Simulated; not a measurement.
# Ca2Al4Ge4, a composed functional: a self-consistent calculation at fixed positions

Program: an electronic-structure code (development build), plane waves with its own PAW datasets. The cell is a slab in vacuum. It was generated, and needn't be a real material.

## Input

Lengths are in Å, energies in eV and positions fractional. Keys for the starting density, mixing and convergence are left out.

```yaml
crystal:
  lattice:
    - [4.167883, 0.0, 0.0]
    - [-2.09626, 3.649629, 0.0]
    - [0.0, 0.0, 30.31447211]
  atoms:
    - { symbol: Ca, position: [0.011119, 0.04262, 0.42623469] }
    - { symbol: Ca, position: [0.973684, 0.054566, 0.66448195] }
    - { symbol: Al, position: [0.325795, 0.634533, 0.33742001] }
    - { symbol: Al, position: [0.314937, 0.701421, 0.57019225] }
    - { symbol: Al, position: [0.661437, 0.339439, 0.28039413] }
    - { symbol: Al, position: [0.720755, 0.372693, 0.51264954] }
    - { symbol: Ge, position: [0.287378, 0.690735, 0.49170566] }
    - { symbol: Ge, position: [0.408541, 0.738045, 0.71960587] }
    - { symbol: Ge, position: [0.633668, 0.312049, 0.36138738] }
    - { symbol: Ge, position: [0.690524, 0.367039, 0.59652587] }
kpoints:
  mp_grid: { grid: [5, 5, 1], shift: [0.0, 0.0, 0.0] }
magnetization:
  spin_polarized: false
scf:
  occupations: { method: gaussian, width: 0.0286 }
  lower_state_search: "off"
hamiltonian:
  pseudopotentials: { kind: paw }
  xc: { exchange: rpbe, correlation: lda }
efield:
  axis: 3
  dipole_correction: true
  amplitude: 0.03
basis:
  ecutwfc: 420
```

## Result

- Free energy: -23243.8781 eV per cell, -2324.3878 eV per atom (its zero depends on the PAW datasets)
- Energy extrapolated to zero smearing: -23243.8767 eV per cell
- Valence electrons: 88
- k-points at the start of the run: 13
- Spin: not polarised

Electrons near each atom are the smooth valence density's integral over a sphere (radii in Å: Ca 1.40, Al 1.40, Ge 1.40). The spheres may overlap, only waves up to 11 Å⁻¹ are summed, and the values aren't ionic charges.

| Atom | Electrons |
|---|---|
| Ca 1 | 8.44 |
| Ca 2 | 8.51 |
| Al 3 | 2.11 |
| Al 4 | 2.26 |
| Al 5 | 1.84 |
| Al 6 | 2.35 |
| Ge 7 | 13.43 |
| Ge 8 | 12.61 |
| Ge 9 | 13.29 |
| Ge 10 | 13.24 |

Long-wave Fourier components of the smooth valence density, as its integral over the cell times exp(-iG·r), in electrons:

| h k l | d, Å | Re | Im |
|---|---|---|---|
| 0 0 1 | 30.314 | -58.6 | 10.4 |
| 0 0 2 | 15.157 | 5.27 | -2.88 |
| 0 0 3 | 10.105 | 17.3 | -10.8 |
| 0 0 4 | 7.579 | -5.19 | 8.17 |
| 0 0 5 | 6.063 | -6.44 | 6.69 |
| 0 0 6 | 5.052 | 3.29 | -8.93 |
| 0 0 7 | 4.331 | -2.27 | -8.29 |
| 0 0 8 | 3.789 | 11.9 | 23.3 |
| 0 1 0 | 3.650 | -6.02 | -1.13 |
| 1 -1 0 | 3.625 | -13.6 | 0.40 |
| 0 1 1 | 3.623 | -6.88 | 5.03 |
| 0 1 -1 | 3.623 | 17.8 | 1.44 |
| 1 0 0 | 3.614 | -11.3 | 2.45 |
| 1 -1 1 | 3.599 | -3.32 | 2.18 |

This state isn't known to be the ground state.
